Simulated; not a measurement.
# Ba4Cu2Br2O4, a composed functional: a self-consistent calculation at fixed positions

Program: an electronic-structure code (development build), plane waves with its own PAW datasets. The cell is strained, with displaced atoms. It was generated, and needn't be a real material.

## Input

Lengths are in Å, energies in eV and positions fractional. Keys for the starting density, mixing and convergence are left out.

```yaml
crystal:
  lattice:
    - [6.178679, 3.499955, -0.129595]
    - [-2.182044, 3.712103, -0.087839]
    - [-2.168623, 1.012795, 9.53958]
  atoms:
    - { symbol: Ba, position: [0.362661, 0.903603, 0.236672] }
    - { symbol: Ba, position: [0.9069, 0.3546, 0.231002] }
    - { symbol: Ba, position: [0.139393, 0.588985, 0.750431] }
    - { symbol: Ba, position: [0.588444, 0.111079, 0.754406] }
    - { symbol: Cu, position: [0.263018, 0.217656, 0.492928] }
    - { symbol: Cu, position: [0.756674, 0.745729, 0.500635] }
    - { symbol: Br, position: [0.994243, 0.009606, 0.019481] }
    - { symbol: Br, position: [0.504845, 0.43412, 0.99627] }
    - { symbol: O, position: [0.224388, 0.334465, 0.314709] }
    - { symbol: O, position: [0.723859, 0.899301, 0.31859] }
    - { symbol: O, position: [0.257242, 0.174976, 0.666718] }
    - { symbol: O, position: [0.765603, 0.669804, 0.671574] }
kpoints:
  mp_grid: { grid: [3, 4, 2], shift: [0.5, 0.0, 0.0] }
magnetization:
  spin_polarized: false
scf:
  occupations: { method: gaussian, width: 0.0396 }
  lower_state_search: "off"
hamiltonian:
  pseudopotentials: { kind: paw }
  xc: { exchange: { slater: 0.9, pbe: 0.1 }, correlation: pbe }
basis:
  ecutwfc: 420
```

## Result

- Free energy: -43567.4122 eV per cell, -3630.6177 eV per atom (its zero depends on the PAW datasets)
- Energy extrapolated to zero smearing: -43567.4122 eV per cell
- Valence electrons: 116
- k-points at the start of the run: 14
- Spin: not polarised

Electrons near each atom are the smooth valence density's integral over a sphere (radii in Å: Ba 1.40, Cu 1.40, Br 1.40, O 0.95). The spheres may overlap, only waves up to 11 Å⁻¹ are summed, and the values aren't ionic charges.

| Atom | Electrons |
|---|---|
| Ba 1 | 7.45 |
| Ba 2 | 7.54 |
| Ba 3 | 7.43 |
| Ba 4 | 7.45 |
| Cu 5 | 19.80 |
| Cu 6 | 19.76 |
| Br 7 | 6.11 |
| Br 8 | 6.08 |
| O 9 | 5.74 |
| O 10 | 5.60 |
| O 11 | 5.75 |
| O 12 | 5.68 |

Long-wave Fourier components of the smooth valence density, as its integral over the cell times exp(-iG·r), in electrons:

| h k l | d, Å | Re | Im |
|---|---|---|---|
| 0 0 1 | 9.551 | -32.5 | -1.83 |
| 1 0 0 | 7.012 | -0.62 | -2.96 |
| 1 0 -1 | 6.135 | 1.44 | 3.77 |
| 1 0 1 | 5.268 | 0.01 | -2.70 |
| 0 0 2 | 4.776 | 5.57 | -2.95 |
| 1 0 -2 | 4.275 | -1.89 | 5.38 |
| 0 1 0 | 4.236 | 5.42 | -5.19 |
| 0 1 1 | 4.160 | -5.87 | -6.09 |
| 1 0 2 | 3.684 | 0.35 | 0.19 |
| 1 -1 -1 | 3.669 | -42.2 | 3.00 |
| 1 1 0 | 3.647 | -44.1 | 0.71 |
| 0 1 -1 | 3.636 | -0.55 | 1.81 |
| 1 -1 0 | 3.604 | 34.6 | -3.33 |
| 2 0 0 | 3.506 | -40.2 | 2.27 |

This state isn't known to be the ground state.
